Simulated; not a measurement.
# Y3Ag3Mg3, a composed functional: a self-consistent calculation at fixed positions

Program: an electronic-structure code (development build), plane waves with its own PAW datasets. The cell matches entry 1509459 of the Crystallography Open Database, at 1.007 times its volume per atom.

## Input

Lengths are in Å, energies in eV and positions fractional. Keys for the starting density, mixing and convergence are left out.

```yaml
crystal:
  lattice:
    - [3.839048, 6.649426, 0.0]
    - [-3.839048, 6.649426, 0.0]
    - [0.0, 0.0, 4.147235]
  atoms:
    - { symbol: "Y", position: [0.595, 0.405, 0.5] }
    - { symbol: "Y", position: [0.405, 0.0, 0.5] }
    - { symbol: "Y", position: [0.0, 0.595, 0.5] }
    - { symbol: Ag, position: [0.3333, 0.3334, 0.0] }
    - { symbol: Ag, position: [0.6667, 0.6666, 0.0] }
    - { symbol: Ag, position: [0.0, 0.0, 0.5] }
    - { symbol: Mg, position: [0.25, 0.75, 0.0] }
    - { symbol: Mg, position: [0.75, 0.0, 0.0] }
    - { symbol: Mg, position: [0.0, 0.25, 0.0] }
kpoints:
  mp_grid: { grid: [3, 3, 4], shift: [0.0, 0.0, 0.0] }
magnetization:
  spin_polarized: false
scf:
  occupations: { method: fermi_dirac }
  lower_state_search: "off"
hamiltonian:
  pseudopotentials: { kind: paw }
  xc:
    exchange: { pbe: { weight: 1.0, kappa: 0.616, mu: 0.1978 } }
    correlation: pbesol
basis:
  ecutwfc: 420
```

## Result

- Free energy: -40021.7447 eV per cell, -4446.8605 eV per atom (its zero depends on the PAW datasets)
- Energy extrapolated to zero smearing: -40021.6358 eV per cell
- Valence electrons: 120
- k-points at the start of the run: 12
- Spin: not polarised

Electrons near each atom are the smooth valence density's integral over a sphere (radii in Å: Y 1.40, Ag 1.40, Mg 1.40). The spheres may overlap, only waves up to 11 Å⁻¹ are summed, and the values aren't ionic charges.

| Atom | Electrons |
|---|---|
| Y 1 | 8.78 |
| Y 2 | 8.78 |
| Y 3 | 8.78 |
| Ag 4 | 18.16 |
| Ag 5 | 18.16 |
| Ag 6 | 18.20 |
| Mg 7 | 9.00 |
| Mg 8 | 9.00 |
| Mg 9 | 9.00 |

Long-wave Fourier components of the smooth valence density, as its integral over the cell times exp(-iG·r), in electrons:

| h k l | d, Å | Re | Im |
|---|---|---|---|
| 0 1 0 | 6.649 | 3.12 | 0.00 |
| 1 1 0 | 6.649 | 3.14 | 0.00 |
| 1 0 0 | 6.649 | 3.14 | 0.00 |
| 0 0 1 | 4.147 | 18.2 | 0.00 |
| 1 2 0 | 3.839 | 27.6 | 2.13 |
| 1 -1 0 | 3.839 | 27.6 | 2.13 |
| 2 1 0 | 3.839 | 27.6 | -2.13 |
| 0 1 1 | 3.519 | -16.4 | 0.00 |
| 0 1 -1 | 3.519 | -16.4 | 0.00 |
| 1 0 1 | 3.519 | -16.4 | 0.00 |
| 1 0 -1 | 3.519 | -16.4 | 0.00 |
| 1 1 1 | 3.519 | -16.4 | 0.00 |
| 1 1 -1 | 3.519 | -16.4 | 0.00 |
| 0 2 0 | 3.325 | 2.63 | 0.00 |

This state isn't known to be the ground state.
